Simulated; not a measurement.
# Sb3CuHf2, PBE: a self-consistent calculation at fixed positions

Program: an electronic-structure code (development build), plane waves with its own PAW datasets. The cell matches entry 1526691 of the Crystallography Open Database, at 1.040 times its volume per atom.

## Input

Lengths are in Å, energies in eV and positions fractional. Keys for the starting density, mixing and convergence are left out.

```yaml
crystal:
  lattice:
    - [3.973442, 0.0, 0.0]
    - [0.0, 3.973442, 0.0]
    - [0.0, 0.0, 8.708318]
  atoms:
    - { symbol: Sb, position: [0.5, 0.5, 0.0] }
    - { symbol: Cu, position: [0.0, 0.0, 0.0] }
    - { symbol: Hf, position: [0.0, 0.5, 0.734] }
    - { symbol: Hf, position: [0.5, 0.0, 0.266] }
    - { symbol: Sb, position: [0.0, 0.5, 0.382] }
    - { symbol: Sb, position: [0.5, 0.0, 0.618] }
kpoints:
  mp_grid: { grid: [5, 5, 2], shift: [0.5, 0.5, 0.5] }
magnetization:
  spin_polarized: false
scf:
  occupations: { method: fermi_dirac }
  lower_state_search: "off"
hamiltonian:
  pseudopotentials: { kind: paw }
  xc: pbe
basis:
  ecutwfc: 420
```

## Result

- Free energy: -57523.4159 eV per cell, -9587.2360 eV per atom (its zero depends on the PAW datasets)
- Energy extrapolated to zero smearing: -57523.3613 eV per cell
- Valence electrons: 116
- k-points at the start of the run: 6
- Spin: not polarised

Electrons near each atom are the smooth valence density's integral over a sphere (radii in Å: Sb 1.40, Cu 1.40, Hf 1.40). The spheres may overlap, only waves up to 11 Å⁻¹ are summed, and the values aren't ionic charges.

| Atom | Electrons |
|---|---|
| Sb 1 | 13.15 |
| Cu 2 | 18.40 |
| Hf 3 | 23.85 |
| Hf 4 | 23.85 |
| Sb 5 | 13.21 |
| Sb 6 | 13.21 |

Long-wave Fourier components of the smooth valence density, as its integral over the cell times exp(-iG·r), in electrons:

| h k l | d, Å | Re | Im |
|---|---|---|---|
| 0 0 1 | 8.708 | 6.77 | 0.00 |
| 0 0 2 | 4.354 | -11.2 | 0.00 |
| 0 1 0 | 3.973 | 5.30 | 0.00 |
| 1 0 0 | 3.973 | 5.30 | 0.00 |
| 0 1 1 | 3.615 | 5.47 | -24.6 |
| 0 1 -1 | 3.615 | 5.47 | 24.6 |
| 1 0 1 | 3.615 | 5.47 | 24.6 |
| 1 0 -1 | 3.615 | 5.47 | -24.6 |
| 0 1 2 | 2.935 | 5.72 | -10.5 |
| 0 1 -2 | 2.935 | 5.72 | 10.5 |
| 1 0 2 | 2.935 | 5.72 | 10.5 |
| 1 0 -2 | 2.935 | 5.72 | -10.5 |
| 0 0 3 | 2.903 | 43.6 | 0.00 |
| 1 1 0 | 2.810 | -27.3 | 0.00 |

This state isn't known to be the ground state.
